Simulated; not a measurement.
# La3Os2O10, r2SCAN: a self-consistent calculation at fixed positions

Program: an electronic-structure code (development build), plane waves with its own PAW datasets. The cell is disordered. It was generated, and needn't be a real material.

## Input

Lengths are in Å, energies in eV and positions fractional. Keys for the starting density, mixing and convergence are left out.

```yaml
crystal:
  lattice:
    - [6.12005, -0.091992, -0.670784]
    - [-0.505595, 5.641095, 1.034684]
    - [1.224959, -1.196138, 5.633312]
  atoms:
    - { symbol: La, position: [0.397419, 0.872128, 0.995586] }
    - { symbol: La, position: [0.869755, 0.868508, 0.185536] }
    - { symbol: La, position: [0.060777, 0.625506, 0.612891] }
    - { symbol: Os, position: [0.098472, 0.160396, 0.792542] }
    - { symbol: Os, position: [0.483717, 0.388591, 0.525589] }
    - { symbol: O, position: [0.619828, 0.199606, 0.223617] }
    - { symbol: O, position: [0.594915, 0.079863, 0.645495] }
    - { symbol: O, position: [0.73424, 0.325459, 0.755988] }
    - { symbol: O, position: [0.163029, 0.094679, 0.422778] }
    - { symbol: O, position: [0.479696, 0.494224, 0.172717] }
    - { symbol: O, position: [0.501493, 0.979711, 0.396956] }
    - { symbol: O, position: [0.502568, 0.763433, 0.577214] }
    - { symbol: O, position: [0.281355, 0.258965, 0.197572] }
    - { symbol: O, position: [0.837379, 0.975247, 0.613655] }
    - { symbol: O, position: [0.903726, 0.313306, 0.289442] }
kpoints:
  mp_grid: { grid: [3, 3, 3], shift: [0.5, 0.5, 0.0] }
magnetization:
  spin_polarized: false
scf:
  occupations: { method: fermi_dirac, width: 0.0221 }
  lower_state_search: "off"
hamiltonian:
  pseudopotentials: { kind: paw }
  xc: r2scan
basis:
  ecutwfc: 500
```

## Result

- Free energy: -47246.3352 eV per cell, -3149.7557 eV per atom (its zero depends on the PAW datasets)
- Energy extrapolated to zero smearing: -47246.3278 eV per cell
- Valence electrons: 125
- k-points at the start of the run: 14
- Spin: not polarised

Electrons near each atom are the smooth valence density's integral over a sphere (radii in Å: La 1.40, Os 1.40, O 0.95). The spheres may overlap, only waves up to 11 Å⁻¹ are summed, and the values aren't ionic charges.

| Atom | Electrons |
|---|---|
| La 1 | 8.29 |
| La 2 | 8.26 |
| La 3 | 8.25 |
| Os 4 | 14.64 |
| Os 5 | 14.59 |
| O 6 | 5.52 |
| O 7 | 5.57 |
| O 8 | 5.51 |
| O 9 | 5.56 |
| O 10 | 5.53 |
| O 11 | 5.61 |
| O 12 | 5.63 |
| O 13 | 5.45 |
| O 14 | 5.60 |
| O 15 | 5.40 |

Long-wave Fourier components of the smooth valence density, as the integral over the cell of the density times exp(-iG·r), in electrons:

| h k l | d, Å | Re | Im |
|---|---|---|---|
| 1 0 0 | 6.081 | -12.2 | -1.81 |
| 0 0 1 | 5.852 | -22.2 | 2.66 |
| 0 1 0 | 5.712 | 14.1 | -22.7 |
| 1 0 1 | 4.447 | 10.4 | 5.66 |
| 1 -1 0 | 4.431 | 9.89 | 1.80 |
| 0 1 -1 | 4.156 | 3.02 | 1.38 |
| 0 1 1 | 4.022 | 2.98 | 7.05 |
| 1 0 -1 | 4.019 | 7.19 | -13.1 |
| 1 1 0 | 3.939 | 6.06 | -0.03 |
| 1 -1 1 | 3.714 | -5.37 | -0.85 |
| 1 -1 -1 | 3.375 | 3.38 | 4.03 |
| 1 1 1 | 3.334 | 5.81 | -6.86 |
| 1 1 -1 | 3.205 | -7.30 | -13.3 |
| 2 0 0 | 3.040 | 19.8 | -3.89 |

This state isn't known to be the ground state.
